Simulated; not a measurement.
# Ga6Cu2Sn7, PBE: a self-consistent calculation at fixed positions

Program: an electronic-structure code (development build), plane waves with its own PAW datasets. The cell is a known structure type with other elements put in, then strained and with its atoms displaced. It was generated, and needn't be a real material.

## Input

Lengths are in Å, energies in eV and positions fractional. Keys for the starting density, mixing and convergence are left out.

```yaml
crystal:
  lattice:
    - [-0.055431, 4.494867, -0.057908]
    - [6.917617, -2.334012, 0.001341]
    - [0.87786, 0.146217, -11.791992]
  atoms:
    - { symbol: Ga, position: [0.639614, 0.274114, 0.002235] }
    - { symbol: Ga, position: [0.347576, 0.744391, 0.998246] }
    - { symbol: Ga, position: [0.457472, 0.947181, 0.697217] }
    - { symbol: Ga, position: [0.486844, 0.037348, 0.290331] }
    - { symbol: Ga, position: [0.160316, 0.358448, 0.692581] }
    - { symbol: Ga, position: [0.751596, 0.63419, 0.301686] }
    - { symbol: Cu, position: [0.825993, 0.678364, 0.583213] }
    - { symbol: Cu, position: [0.119121, 0.323891, 0.386031] }
    - { symbol: Sn, position: [0.787883, 0.615073, 0.851455] }
    - { symbol: Sn, position: [0.166625, 0.375192, 0.184652] }
    - { symbol: Sn, position: [0.966941, 0.993366, 0.832063] }
    - { symbol: Sn, position: [0.012731, 0.985447, 0.140157] }
    - { symbol: Sn, position: [0.641465, 0.302553, 0.51996] }
    - { symbol: Sn, position: [0.332939, 0.677712, 0.489091] }
    - { symbol: Sn, position: [0.095649, 0.045978, 0.479474] }
kpoints:
  mp_grid: { grid: [4, 3, 2], shift: [0.0, 0.0, 0.5] }
magnetization:
  spin_polarized: false
scf:
  occupations: { method: fermi_dirac }
  lower_state_search: "off"
hamiltonian:
  pseudopotentials: { kind: paw }
  xc: pbe
basis:
  ecutwfc: 420
```

## Result

- Free energy: -78113.2644 eV per cell, -5207.5510 eV per atom (its zero depends on the PAW datasets)
- Energy extrapolated to zero smearing: -78113.1632 eV per cell
- Valence electrons: 214
- k-points at the start of the run: 12
- Spin: not polarised

Electrons near each atom are the smooth valence density's integral over a sphere (radii in Å: Ga 1.40, Cu 1.40, Sn 1.40). The spheres may overlap, only waves up to 11 Å⁻¹ are summed, and the values aren't ionic charges.

| Atom | Electrons |
|---|---|
| Ga 1 | 11.64 |
| Ga 2 | 11.67 |
| Ga 3 | 11.80 |
| Ga 4 | 11.79 |
| Ga 5 | 11.70 |
| Ga 6 | 11.68 |
| Cu 7 | 18.52 |
| Cu 8 | 18.94 |
| Sn 9 | 12.24 |
| Sn 10 | 12.27 |
| Sn 11 | 12.27 |
| Sn 12 | 12.19 |
| Sn 13 | 12.37 |
| Sn 14 | 12.30 |
| Sn 15 | 12.47 |

Long-wave Fourier components of the smooth valence density, as its integral over the cell times exp(-iG·r), in electrons:

| h k l | d, Å | Re | Im |
|---|---|---|---|
| 0 0 1 | 11.785 | -32.2 | -4.56 |
| 0 1 0 | 6.867 | -1.59 | -2.00 |
| 0 1 1 | 6.147 | -8.56 | 5.76 |
| 0 0 2 | 5.893 | 12.0 | 2.86 |
| 0 1 -1 | 5.740 | 31.3 | 2.73 |
| 0 1 2 | 4.657 | -5.83 | 1.67 |
| 0 1 -2 | 4.308 | -16.7 | 6.99 |
| 1 -1 0 | 4.304 | 16.2 | -1.19 |
| 1 0 0 | 4.237 | 16.7 | -3.52 |
| 1 0 1 | 4.051 | -21.5 | 3.83 |
| 1 -1 1 | 4.044 | 3.17 | -2.76 |
| 1 -1 -1 | 4.042 | -19.9 | 0.56 |
| 0 0 3 | 3.929 | -2.85 | 4.79 |
| 1 0 -1 | 3.926 | 8.25 | 7.33 |

This state isn't known to be the ground state.
